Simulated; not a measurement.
# ScSe, LDA: a self-consistent calculation at fixed positions

Program: an electronic-structure code (development build), plane waves with its own PAW datasets. The cell is a known structure type with other elements put in, then strained and with its atoms displaced. It was generated, and needn't be a real material.

## Input

Lengths are in Å, energies in eV and positions fractional. Keys for the starting density, mixing and convergence are left out.

```yaml
crystal:
  lattice:
    - [-0.01959, 2.711729, 2.708397]
    - [2.738471, -0.022412, 2.711219]
    - [2.710473, 2.686553, 0.005586]
  atoms:
    - { symbol: Sc, position: [0.953081, 0.957544, 0.128907] }
    - { symbol: Se, position: [0.526214, 0.483819, 0.520393] }
kpoints:
  mp_grid: { grid: [6, 6, 6], shift: [0.0, 0.0, 0.5] }
magnetization:
  spin_polarized: false
scf:
  occupations: { method: gaussian, width: 0.1243 }
  lower_state_search: "off"
hamiltonian:
  pseudopotentials: { kind: paw }
  xc: lda
basis:
  ecutwfc: 420
```

## Result

- Free energy: -7475.3465 eV per cell, -3737.6732 eV per atom (its zero depends on the PAW datasets)
- Energy extrapolated to zero smearing: -7475.3400 eV per cell
- Valence electrons: 27
- k-points at the start of the run: 108
- Spin: not polarised

Electrons near each atom are the smooth valence density's integral over a sphere (radii in Å: Sc 1.40, Se 1.40). The spheres may overlap, only waves up to 11 Å⁻¹ are summed, and the values aren't ionic charges.

| Atom | Electrons |
|---|---|
| Sc 1 | 9.74 |
| Se 2 | 15.32 |

Long-wave Fourier components of the smooth valence density, as the integral over the cell of the density times exp(-iG·r), in electrons:

| h k l | d, Å | Re | Im |
|---|---|---|---|
| 0 1 0 | 3.158 | -4.86 | 0.61 |
| 1 0 0 | 3.153 | -4.80 | 3.82 |
| 1 1 1 | 3.123 | -4.66 | 0.52 |
| 0 0 1 | 3.115 | -6.61 | -3.38 |
| 0 1 1 | 2.734 | 15.2 | -3.31 |
| 1 0 1 | 2.710 | 14.8 | -5.80 |
| 1 1 0 | 2.707 | 15.0 | 2.46 |
| 1 -1 0 | 1.942 | 11.2 | -1.88 |
| 1 2 1 | 1.927 | 11.3 | -0.60 |
| 1 0 -1 | 1.921 | 9.21 | 3.16 |
| 2 1 1 | 1.916 | 10.8 | -2.43 |
| 0 1 -1 | 1.914 | 9.08 | 5.06 |
| 1 1 2 | 1.908 | 8.93 | -5.66 |
| 0 2 1 | 1.655 | -3.39 | -1.23 |

This state isn't known to be the ground state.
